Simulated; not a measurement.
# Os2Cr6, PBE: a self-consistent calculation at fixed positions

Program: an electronic-structure code (development build), plane waves with its own PAW datasets. The cell matches entry 1525450 of the Crystallography Open Database, at 0.972 times its volume per atom.

## Input

Lengths are in Å, energies in eV and positions fractional. Keys for the starting density, mixing and convergence are left out.

```yaml
crystal:
  lattice:
    - [4.633642, 0.0, 0.0]
    - [0.0, 4.633642, 0.0]
    - [0.0, 0.0, 4.633642]
  atoms:
    - { symbol: Os, position: [0.0, 0.0, 0.0] }
    - { symbol: Os, position: [0.5, 0.5, 0.5] }
    - { symbol: Cr, position: [0.25, 0.0, 0.5] }
    - { symbol: Cr, position: [0.5, 0.75, 0.0] }
    - { symbol: Cr, position: [0.75, 0.0, 0.5] }
    - { symbol: Cr, position: [0.5, 0.25, 0.0] }
    - { symbol: Cr, position: [0.0, 0.5, 0.75] }
    - { symbol: Cr, position: [0.0, 0.5, 0.25] }
kpoints:
  mp_grid: { grid: [4, 4, 4], shift: [0.5, 0.5, 0.5] }
magnetization:
  spin_polarized: false
scf:
  occupations: { method: fermi_dirac }
  lower_state_search: "off"
hamiltonian:
  pseudopotentials: { kind: paw }
  xc: pbe
basis:
  ecutwfc: 420
```

## Result

- Free energy: -43035.6308 eV per cell, -5379.4538 eV per atom (its zero depends on the PAW datasets)
- Energy extrapolated to zero smearing: -43035.4766 eV per cell
- Valence electrons: 116
- k-points at the start of the run: 4
- Spin: not polarised

Electrons near each atom are the smooth valence density's integral over a sphere (radii in Å: Os 1.40, Cr 1.40). The spheres may overlap, only waves up to 11 Å⁻¹ are summed, and the values aren't ionic charges.

| Atom | Electrons |
|---|---|
| Os 1 | 15.24 |
| Os 2 | 15.24 |
| Cr 3 | 13.98 |
| Cr 4 | 13.98 |
| Cr 5 | 13.98 |
| Cr 6 | 13.98 |
| Cr 7 | 13.98 |
| Cr 8 | 13.98 |

Long-wave Fourier components of the smooth valence density, as its integral over the cell times exp(-iG·r), in electrons:

| h k l | d, Å | Re | Im |
|---|---|---|---|
| 0 1 1 | 3.276 | -0.15 | 0.00 |
| 0 1 -1 | 3.276 | -0.15 | 0.00 |
| 1 0 1 | 3.276 | -0.15 | 0.00 |
| 1 0 -1 | 3.276 | -0.15 | 0.00 |
| 1 1 0 | 3.276 | -0.15 | 0.00 |
| 1 -1 0 | 3.276 | -0.15 | 0.00 |
| 0 0 2 | 2.317 | 28.4 | 0.00 |
| 0 2 0 | 2.317 | 28.4 | 0.00 |
| 2 0 0 | 2.317 | 28.4 | 0.00 |
| 0 1 2 | 2.072 | 27.2 | 0.00 |
| 0 1 -2 | 2.072 | 27.2 | 0.00 |
| 0 2 1 | 2.072 | -27.2 | 0.00 |
| 0 2 -1 | 2.072 | -27.2 | 0.00 |
| 1 0 2 | 2.072 | -27.2 | 0.00 |

This state isn't known to be the ground state.
